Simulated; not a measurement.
# Pt4As8, r2SCAN: a self-consistent calculation at fixed positions

Program: an electronic-structure code (development build), plane waves with its own PAW datasets. The cell is disordered. It was generated, and needn't be a real material.

## Input

Lengths are in Å, energies in eV and positions fractional. Keys for the starting density, mixing and convergence are left out.

```yaml
crystal:
  lattice:
    - [6.078146, -0.266726, -0.117968]
    - [-0.022298, 6.292757, 0.257322]
    - [-0.745651, -0.502607, 6.185115]
  atoms:
    - { symbol: Pt, position: [0.811757, 0.65163, 0.788425] }
    - { symbol: Pt, position: [0.235119, 0.416768, 0.005018] }
    - { symbol: Pt, position: [0.541831, 0.993487, 0.623307] }
    - { symbol: Pt, position: [0.995071, 0.018313, 0.046438] }
    - { symbol: As, position: [0.625883, 0.407573, 0.375656] }
    - { symbol: As, position: [0.368313, 0.5817, 0.638961] }
    - { symbol: As, position: [0.226983, 0.237468, 0.400174] }
    - { symbol: As, position: [0.090115, 0.886564, 0.566835] }
    - { symbol: As, position: [0.359338, 0.804073, 0.225756] }
    - { symbol: As, position: [0.654656, 0.289573, 0.966627] }
    - { symbol: As, position: [0.946449, 0.62875, 0.228212] }
    - { symbol: As, position: [0.925711, 0.251372, 0.668145] }
kpoints:
  mp_grid: { grid: [3, 3, 3], shift: [0.5, 0.5, 0.0] }
magnetization:
  spin_polarized: false
scf:
  occupations: { method: cold, width: 0.013 }
  lower_state_search: "off"
hamiltonian:
  pseudopotentials: { kind: paw }
  xc: r2scan
basis:
  ecutwfc: 500
```

## Result

- Free energy: -89059.7710 eV per cell, -7421.6476 eV per atom (its zero depends on the PAW datasets)
- Energy extrapolated to zero smearing: -89059.7709 eV per cell
- Valence electrons: 192
- k-points at the start of the run: 14
- Spin: not polarised

Electrons near each atom are the smooth valence density's integral over a sphere (radii in Å: Pt 1.40, As 1.40). The spheres may overlap, only waves up to 11 Å⁻¹ are summed, and the values aren't ionic charges.

| Atom | Electrons |
|---|---|
| Pt 1 | 16.87 |
| Pt 2 | 16.87 |
| Pt 3 | 16.85 |
| Pt 4 | 16.84 |
| As 5 | 13.99 |
| As 6 | 13.98 |
| As 7 | 14.07 |
| As 8 | 14.00 |
| As 9 | 13.83 |
| As 10 | 13.95 |
| As 11 | 13.97 |
| As 12 | 14.08 |

Long-wave Fourier components of the smooth valence density, as the integral over the cell of the density times exp(-iG·r), in electrons:

| h k l | d, Å | Re | Im |
|---|---|---|---|
| 0 1 0 | 6.284 | -11.2 | -5.56 |
| 0 0 1 | 6.186 | -7.21 | 7.80 |
| 1 0 0 | 6.021 | 11.2 | -6.06 |
| 1 0 -1 | 4.644 | 34.6 | 9.85 |
| 0 1 -1 | 4.515 | -10.6 | -9.57 |
| 1 -1 0 | 4.470 | 4.70 | -8.96 |
| 0 1 1 | 4.310 | -8.00 | -1.28 |
| 1 1 0 | 4.235 | 14.1 | -1.09 |
| 1 0 1 | 4.046 | -4.34 | 7.00 |
| 1 -1 -1 | 3.747 | 21.6 | 5.71 |
| 1 1 -1 | 3.723 | 4.23 | 16.8 |
| 1 -1 1 | 3.510 | -10.4 | 2.47 |
| 1 1 1 | 3.303 | -0.01 | 12.0 |
| 0 2 0 | 3.142 | -2.73 | 7.86 |

This state isn't known to be the ground state.
